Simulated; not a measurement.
# MnF6Zr, PBE +U: a self-consistent calculation at fixed positions

Program: an electronic-structure code (development build), plane waves with its own PAW datasets. The cell is a known structure type with other elements put in, at an estimated volume. It was generated, and needn't be a real material.

## Input

Lengths are in Å, energies in eV and positions fractional. Keys for the starting density, mixing and convergence are left out.

```yaml
crystal:
  lattice:
    - [0.0, 4.127824, 4.127824]
    - [4.127824, 0.0, 4.127824]
    - [4.127824, 4.127824, 0.0]
  atoms:
    - { symbol: Mn, position: [0.5, 0.5, 0.5] }
    - { symbol: F, position: [0.24318, 0.24318, 0.75682] }
    - { symbol: F, position: [0.75682, 0.75682, 0.24318] }
    - { symbol: F, position: [0.75682, 0.24318, 0.24318] }
    - { symbol: F, position: [0.24318, 0.75682, 0.75682] }
    - { symbol: F, position: [0.24318, 0.75682, 0.24318] }
    - { symbol: F, position: [0.75682, 0.24318, 0.75682] }
    - { symbol: Zr, position: [0.0, 0.0, 0.0] }
kpoints:
  mp_grid: { grid: [4, 4, 4], shift: [0.0, 0.0, 0.0] }
magnetization:
  spin_polarized: true
scf:
  occupations: { method: fermi_dirac, width: 0.0412 }
hamiltonian:
  pseudopotentials: { kind: paw }
  xc: pbe
  hubbard:
    projectors: all-electron-ortho-atomic
    sites: [{ species: Mn, l: d, u_eff: 6.11 }]
    double_counting: amf
basis:
  ecutwfc: 420
```

## Result

- Free energy: -12946.2471 eV per cell, -1618.2809 eV per atom (its zero depends on the PAW datasets)
- Energy extrapolated to zero smearing: -12946.2471 eV per cell
- Valence electrons: 69
- k-points at the start of the run: 36 (the crystal's symmetry wasn't imposed)
- Spin: collinear
- Total spin moment of the cell: about 1.0 μB

Electrons near each atom are the smooth valence density's integral over a sphere (radii in Å: Mn 1.40, F 0.96, Zr 1.40). The spheres may overlap, only waves up to 11 Å⁻¹ are summed, and the values aren't ionic charges. The spin moments are the program's own, from other spheres that don't overlap.

| Atom | Electrons | Spin moment, μB |
|---|---|---|
| Mn 1 | 13.99 | 0.84 |
| F 2 | 6.75 | 0.00 |
| F 3 | 6.75 | 0.00 |
| F 4 | 6.75 | 0.00 |
| F 5 | 6.75 | 0.00 |
| F 6 | 6.75 | 0.00 |
| F 7 | 6.75 | 0.00 |
| Zr 8 | 10.50 | 0.00 |

Eigenvalues of the Hubbard occupation matrices (spin up; spin down):

- Mn 1 3d: 0.05 0.05 1.00 1.00 1.00; 0.02 0.06 0.06 1.00 1.00

Long-wave Fourier components of the smooth valence density, as its integral over the cell times exp(-iG·r), in electrons:

| h k l | d, Å | Re | Im |
|---|---|---|---|
| 0 0 1 | 4.766 | -2.38 | 0.00 |
| 0 1 0 | 4.766 | -2.38 | 0.00 |
| 1 0 0 | 4.766 | -2.38 | 0.00 |
| 1 1 1 | 4.766 | -2.39 | 0.00 |
| 0 1 1 | 4.128 | 31.9 | 0.00 |
| 1 0 1 | 4.128 | 31.9 | 0.00 |
| 1 1 0 | 4.128 | 31.9 | 0.00 |
| 1 2 1 | 2.919 | 4.98 | 0.00 |
| 2 1 1 | 2.919 | 4.98 | 0.00 |
| 0 1 -1 | 2.919 | 4.94 | 0.00 |
| 1 0 -1 | 2.919 | 4.94 | 0.00 |
| 1 1 2 | 2.919 | 4.98 | 0.00 |
| 1 -1 0 | 2.919 | 4.94 | 0.00 |
| 0 1 2 | 2.489 | -4.92 | 0.00 |

This state isn't known to be the ground state.
